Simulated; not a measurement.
# F6Cr2Rb2, BLYP: a self-consistent calculation at fixed positions

Program: an electronic-structure code (development build), plane waves with its own PAW datasets. The cell is a known structure type with other elements put in, then strained and with its atoms displaced. It was generated, and needn't be a real material.

## Input

Lengths are in Å, energies in eV and positions fractional. Keys for the starting density, mixing and convergence are left out.

```yaml
crystal:
  lattice:
    - [-0.440669, 5.81261, -0.007578]
    - [2.88777, 2.880497, 4.308211]
    - [2.822434, 2.887448, -4.271398]
  atoms:
    - { symbol: F, position: [0.961286, 0.239258, 0.230301] }
    - { symbol: F, position: [0.03211, 0.756451, 0.761257] }
    - { symbol: F, position: [0.49017, 0.268182, 0.775723] }
    - { symbol: F, position: [0.470261, 0.789301, 0.236445] }
    - { symbol: F, position: [0.421918, 0.311859, 0.293789] }
    - { symbol: F, position: [0.590442, 0.719623, 0.677541] }
    - { symbol: Cr, position: [0.49997, 0.506926, 0.51576] }
    - { symbol: Rb, position: [0.019739, 0.228147, 0.749928] }
    - { symbol: Rb, position: [0.008095, 0.727407, 0.246536] }
    - { symbol: Cr, position: [0.489737, 0.007041, 0.995771] }
kpoints:
  mp_grid: { grid: [4, 4, 4], shift: [0.5, 0.0, 0.5] }
magnetization:
  spin_polarized: false
scf:
  occupations: { method: fermi_dirac }
  lower_state_search: "off"
hamiltonian:
  pseudopotentials: { kind: paw }
  xc: blyp
basis:
  ecutwfc: 420
```

## Result

- Free energy: -18198.2996 eV per cell, -1819.8300 eV per atom (its zero depends on the PAW datasets)
- Energy extrapolated to zero smearing: -18198.0281 eV per cell
- Valence electrons: 88
- k-points at the start of the run: 32
- Spin: not polarised

Electrons near each atom are the smooth valence density's integral over a sphere (radii in Å: F 0.96, Cr 1.40, Rb 1.40). The spheres may overlap, only waves up to 11 Å⁻¹ are summed, and the values aren't ionic charges.

| Atom | Electrons |
|---|---|
| F 1 | 6.69 |
| F 2 | 6.69 |
| F 3 | 6.70 |
| F 4 | 6.70 |
| F 5 | 6.71 |
| F 6 | 6.74 |
| Cr 7 | 13.39 |
| Rb 8 | 7.48 |
| Rb 9 | 7.50 |
| Cr 10 | 13.14 |

Long-wave Fourier components of the smooth valence density, as its integral over the cell times exp(-iG·r), in electrons:

| h k l | d, Å | Re | Im |
|---|---|---|---|
| 0 1 0 | 5.022 | -2.16 | 0.20 |
| 0 0 1 | 4.953 | -1.54 | 0.97 |
| 1 0 1 | 4.813 | 0.15 | -2.33 |
| 1 1 0 | 4.807 | -0.06 | -0.18 |
| 1 0 0 | 4.402 | -21.5 | -2.69 |
| 0 1 -1 | 4.290 | 23.1 | -2.43 |
| 1 1 1 | 4.052 | -21.8 | 1.62 |
| 1 -1 1 | 3.090 | -16.1 | 2.83 |
| 0 1 1 | 3.065 | 18.4 | -3.00 |
| 1 1 -1 | 3.054 | -14.3 | 1.11 |
| 1 2 0 | 2.958 | -15.7 | -6.18 |
| 1 0 2 | 2.933 | -15.3 | 2.54 |
| 2 1 1 | 2.905 | 17.9 | -0.02 |
| 1 -1 0 | 2.680 | 4.73 | -0.59 |

This state isn't known to be the ground state.
